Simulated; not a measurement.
# Lu2H4, r2SCAN: a self-consistent calculation at fixed positions

Program: an electronic-structure code (development build), plane waves with its own PAW datasets. The cell is disordered. It was generated, and needn't be a real material.

## Input

Lengths are in Å, energies in eV and positions fractional. Keys for the starting density, mixing and convergence are left out.

```yaml
crystal:
  lattice:
    - [4.375307, -0.253745, 0.170546]
    - [-0.342369, 3.919498, 0.421582]
    - [0.362068, -0.35908, 4.106136]
  atoms:
    - { symbol: Lu, position: [0.796359, 0.657174, 0.062653] }
    - { symbol: Lu, position: [0.395161, 0.022783, 0.607626] }
    - { symbol: H, position: [0.33261, 0.488466, 0.339202] }
    - { symbol: H, position: [0.195893, 0.48706, 0.75553] }
    - { symbol: H, position: [0.009162, 0.300656, 0.350507] }
    - { symbol: H, position: [0.964692, 0.188445, 0.883311] }
kpoints:
  mp_grid: { grid: [4, 5, 5], shift: [0.0, 0.0, 0.5] }
magnetization:
  spin_polarized: false
scf:
  occupations: { method: fermi_dirac }
  lower_state_search: "off"
hamiltonian:
  pseudopotentials: { kind: paw }
  xc: r2scan
basis:
  ecutwfc: 500
```

## Result

- Free energy: -29550.8081 eV per cell, -4925.1347 eV per atom (its zero depends on the PAW datasets)
- Energy extrapolated to zero smearing: -29550.7646 eV per cell
- Valence electrons: 54
- k-points at the start of the run: 51
- Spin: not polarised

Electrons near each atom are the smooth valence density's integral over a sphere (radii in Å: Lu 1.40, H 0.66). The spheres may overlap, only waves up to 11 Å⁻¹ are summed, and the values aren't ionic charges.

| Atom | Electrons |
|---|---|
| Lu 1 | 22.89 |
| Lu 2 | 22.86 |
| H 3 | 0.63 |
| H 4 | 0.65 |
| H 5 | 0.59 |
| H 6 | 0.65 |

Long-wave Fourier components of the smooth valence density, as its integral over the cell times exp(-iG·r), in electrons:

| h k l | d, Å | Re | Im |
|---|---|---|---|
| 1 0 0 | 4.304 | -8.71 | 5.65 |
| 0 0 1 | 4.100 | 2.60 | 4.82 |
| 0 1 0 | 3.916 | 7.00 | 11.9 |
| 1 0 1 | 3.190 | 29.4 | 14.4 |
| 1 -1 0 | 3.127 | -0.80 | -23.3 |
| 0 1 1 | 2.877 | -14.0 | 28.8 |
| 0 1 -1 | 2.789 | -26.8 | 0.52 |
| 1 0 -1 | 2.788 | 2.40 | 32.1 |
| 1 1 0 | 2.711 | -29.2 | -12.6 |
| 1 -1 1 | 2.578 | 19.9 | -13.3 |
| 1 -1 -1 | 2.404 | 14.5 | 8.03 |
| 1 1 1 | 2.380 | -0.22 | -1.13 |
| 1 1 -1 | 2.159 | -5.03 | 3.86 |
| 2 0 0 | 2.152 | -7.56 | 21.0 |

This state isn't known to be the ground state.
